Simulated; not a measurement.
# Al8HfMn4, a composed functional: a self-consistent calculation at fixed positions

Program: an electronic-structure code (development build), plane waves with its own PAW datasets. The cell is a known structure type with other elements put in, at an estimated volume. It was generated, and needn't be a real material.

## Input

Lengths are in Å, energies in eV and positions fractional. Keys for the starting density, mixing and convergence are left out.

```yaml
crystal:
  lattice:
    - [0.0, 0.0, 5.027642]
    - [4.381316, -4.381316, 2.513821]
    - [4.381316, 4.381316, -2.513821]
  atoms:
    - { symbol: Al, position: [0.5, 0.785, 0.785] }
    - { symbol: Al, position: [0.285, 0.215, 0.785] }
    - { symbol: Al, position: [0.5, 0.215, 0.215] }
    - { symbol: Al, position: [0.715, 0.785, 0.215] }
    - { symbol: Al, position: [0.0, 0.344, 0.344] }
    - { symbol: Al, position: [0.344, 0.656, 0.344] }
    - { symbol: Al, position: [0.0, 0.656, 0.656] }
    - { symbol: Al, position: [0.656, 0.344, 0.656] }
    - { symbol: Hf, position: [0.0, 0.0, 0.0] }
    - { symbol: Mn, position: [0.5, 0.0, 0.5] }
    - { symbol: Mn, position: [0.5, 0.5, 0.0] }
    - { symbol: Mn, position: [0.0, 0.0, 0.5] }
    - { symbol: Mn, position: [0.0, 0.5, 0.0] }
kpoints:
  mp_grid: { grid: [4, 3, 3], shift: [0.0, 0.0, 0.0] }
magnetization:
  spin_polarized: false
scf:
  occupations: { method: methfessel_paxton, width: 0.0801 }
  lower_state_search: "off"
hamiltonian:
  pseudopotentials: { kind: paw }
  xc: { exchange: r2scan, correlation: pbesol }
basis:
  ecutwfc: 500
```

## Result

- Free energy: -35717.3808 eV per cell, -2747.4908 eV per atom (its zero depends on the PAW datasets)
- Energy extrapolated to zero smearing: -35717.3809 eV per cell
- Valence electrons: 110
- k-points at the start of the run: 14
- Spin: not polarised

Electrons near each atom are the smooth valence density's integral over a sphere (radii in Å: Al 1.40, Hf 1.40, Mn 1.40). The spheres may overlap, only waves up to 11 Å⁻¹ are summed, and the values aren't ionic charges.

| Atom | Electrons |
|---|---|
| Al 1 | 2.45 |
| Al 2 | 2.45 |
| Al 3 | 2.45 |
| Al 4 | 2.45 |
| Al 5 | 2.25 |
| Al 6 | 2.25 |
| Al 7 | 2.25 |
| Al 8 | 2.25 |
| Hf 9 | 23.73 |
| Mn 10 | 14.85 |
| Mn 11 | 14.85 |
| Mn 12 | 14.85 |
| Mn 13 | 14.85 |

Long-wave Fourier components of the smooth valence density, as its integral over the cell times exp(-iG·r), in electrons:

| h k l | d, Å | Re | Im |
|---|---|---|---|
| 0 0 1 | 6.196 | 20.5 | 0.00 |
| 0 1 0 | 6.196 | 20.5 | 0.00 |
| 0 1 1 | 4.381 | -27.1 | 0.00 |
| 0 1 -1 | 4.381 | -27.2 | 0.00 |
| 1 0 0 | 4.361 | 18.8 | 0.00 |
| 1 0 -1 | 4.361 | 18.8 | 0.00 |
| 1 1 0 | 4.361 | 18.8 | 0.00 |
| 1 1 -1 | 4.361 | 18.8 | 0.00 |
| 0 0 2 | 3.098 | 57.2 | 0.00 |
| 0 2 0 | 3.098 | 57.2 | 0.00 |
| 1 0 1 | 3.091 | 17.4 | 0.00 |
| 1 0 -2 | 3.091 | 17.4 | 0.00 |
| 1 1 1 | 3.091 | 17.4 | 0.00 |
| 1 1 -2 | 3.091 | 17.4 | 0.00 |

This state isn't known to be the ground state.
